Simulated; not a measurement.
# P2Sr2Ag2, a composed functional: a self-consistent calculation at fixed positions

Program: an electronic-structure code (development build), plane waves with its own PAW datasets. The cell is strained, with displaced atoms. It was generated, and needn't be a real material.

## Input

Lengths are in Å, energies in eV and positions fractional. Keys for the starting density, mixing and convergence are left out.

```yaml
crystal:
  lattice:
    - [4.515305, -0.050086, 0.065595]
    - [-2.301028, 3.939269, -0.006037]
    - [0.122443, 0.057681, 8.142837]
  atoms:
    - { symbol: P, position: [0.328635, 0.671524, 0.250361] }
    - { symbol: P, position: [0.666873, 0.347171, 0.74975] }
    - { symbol: Sr, position: [0.000973, 0.001162, 0.992243] }
    - { symbol: Sr, position: [0.002819, 0.002735, 0.499901] }
    - { symbol: Ag, position: [0.328886, 0.673662, 0.751519] }
    - { symbol: Ag, position: [0.650876, 0.356624, 0.255886] }
kpoints:
  mp_grid: { grid: [3, 3, 1], shift: [0, 0, 0] }
magnetization:
  spin_polarized: false
scf:
  occupations: { method: fermi_dirac }
hamiltonian:
  pseudopotentials: { kind: paw }
  xc:
    exchange: pbe
    correlation: pbe
    exx: { coeff: 0.315, omega: 0.165 }
basis:
  ecutwfc: 420
```

## Result

The hybrid ran on the mesh above. Its free energy and density were then corrected to a 5×5×3 mesh, by adding the change that a PBE run showed between the two meshes.

- Free energy: -23801.8597 eV per cell, -3966.9766 eV per atom (its zero depends on the PAW datasets)
- Valence electrons: 68
- k-points at the start of the run: 5
- Spin: not polarised

Electrons near each atom are the smooth valence density's integral over a sphere (radii in Å: P 1.39, Sr 1.40, Ag 1.40). The spheres may overlap, only waves up to 11 Å⁻¹ are summed, and the values aren't ionic charges.

| Atom | Electrons |
|---|---|
| P 1 | 4.47 |
| P 2 | 4.48 |
| Sr 3 | 8.00 |
| Sr 4 | 8.00 |
| Ag 5 | 18.16 |
| Ag 6 | 18.16 |

Long-wave Fourier components of the smooth valence density, as the integral over the cell of the density times exp(-iG·r), in electrons:

| h k l | d, Å | Re | Im |
|---|---|---|---|
| 0 0 1 | 8.140 | -0.52 | 0.40 |
| 0 0 2 | 4.070 | -23.6 | 2.03 |
| 1 -1 0 | 3.948 | -3.21 | -2.21 |
| 0 1 0 | 3.913 | -7.09 | 1.56 |
| 1 0 0 | 3.872 | -6.51 | -1.17 |
| 1 -1 1 | 3.579 | -20.8 | -2.84 |
| 0 1 1 | 3.547 | -18.9 | 2.83 |
| 1 0 1 | 3.542 | 19.6 | 1.24 |
| 1 -1 -1 | 3.526 | 20.8 | 4.06 |
| 0 1 -1 | 3.507 | 19.4 | -1.66 |
| 1 0 -1 | 3.453 | -19.0 | -2.16 |
| 1 -1 2 | 2.861 | 21.1 | 1.78 |
| 1 0 2 | 2.852 | 22.6 | 0.55 |
| 0 1 2 | 2.841 | 23.9 | -1.72 |

This state isn't known to be the ground state.
